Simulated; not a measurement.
# Rh3Pa, PBEsol with spin-orbit coupling: a self-consistent calculation at fixed positions

Program: an electronic-structure code (development build), plane waves with its own PAW datasets. The cell matches entry 1523566 of the Crystallography Open Database, at 0.975 times its volume per atom.

## Input

Lengths are in Å, energies in eV and positions fractional. Keys for the starting density, mixing and convergence are left out.

```yaml
crystal:
  lattice:
    - [4.003236, 0.0, 0.0]
    - [0.0, 4.003236, 0.0]
    - [0.0, 0.0, 4.003236]
  atoms:
    - { symbol: Rh, position: [0.0, 0.5, 0.5] }
    - { symbol: Rh, position: [0.5, 0.0, 0.5] }
    - { symbol: Rh, position: [0.5, 0.5, 0.0] }
    - { symbol: Pa, position: [0.0, 0.0, 0.0] }
kpoints:
  mp_grid: { grid: [5, 5, 5], shift: [0.5, 0.5, 0.5] }
magnetization:
  noncollinear: true
  spin_orbit: true
scf:
  occupations: { method: gaussian, width: 0.0317 }
hamiltonian:
  pseudopotentials: { kind: paw_fr }
  xc: pbesol
basis:
  ecutwfc: 420
```

## Result

- Free energy: -32569.1665 eV per cell, -8142.2916 eV per atom (its zero depends on the PAW datasets)
- Energy extrapolated to zero smearing: -32569.1637 eV per cell
- Valence electrons: 64
- k-points at the start of the run: 10
- Spin: spinor wavefunctions, with every site's spin moment under 0.01 μB

Electrons near each atom are the smooth valence density's integral over a sphere (radii in Å: Rh 1.40, Pa 1.40). The spheres may overlap, only waves up to 11 Å⁻¹ are summed, and the values aren't ionic charges.

| Atom | Electrons |
|---|---|
| Rh 1 | 16.47 |
| Rh 2 | 16.47 |
| Rh 3 | 16.47 |
| Pa 4 | 9.98 |

Long-wave Fourier components of the smooth valence density, as its integral over the cell times exp(-iG·r), in electrons:

| h k l | d, Å | Re | Im |
|---|---|---|---|
| 0 0 1 | 4.003 | -5.85 | 0.00 |
| 0 1 0 | 4.003 | -5.85 | 0.00 |
| 1 0 0 | 4.003 | -5.85 | 0.00 |
| 0 1 1 | 2.831 | -5.98 | 0.00 |
| 0 1 -1 | 2.831 | -5.98 | 0.00 |
| 1 0 1 | 2.831 | -5.98 | 0.00 |
| 1 0 -1 | 2.831 | -5.98 | 0.00 |
| 1 1 0 | 2.831 | -5.98 | 0.00 |
| 1 -1 0 | 2.831 | -5.98 | 0.00 |
| 1 1 1 | 2.311 | 26.9 | 0.00 |
| 1 1 -1 | 2.311 | 26.9 | 0.00 |
| 1 -1 1 | 2.311 | 26.9 | 0.00 |
| 1 -1 -1 | 2.311 | 26.9 | 0.00 |
| 0 0 2 | 2.002 | 21.5 | 0.00 |

This state isn't known to be the ground state.
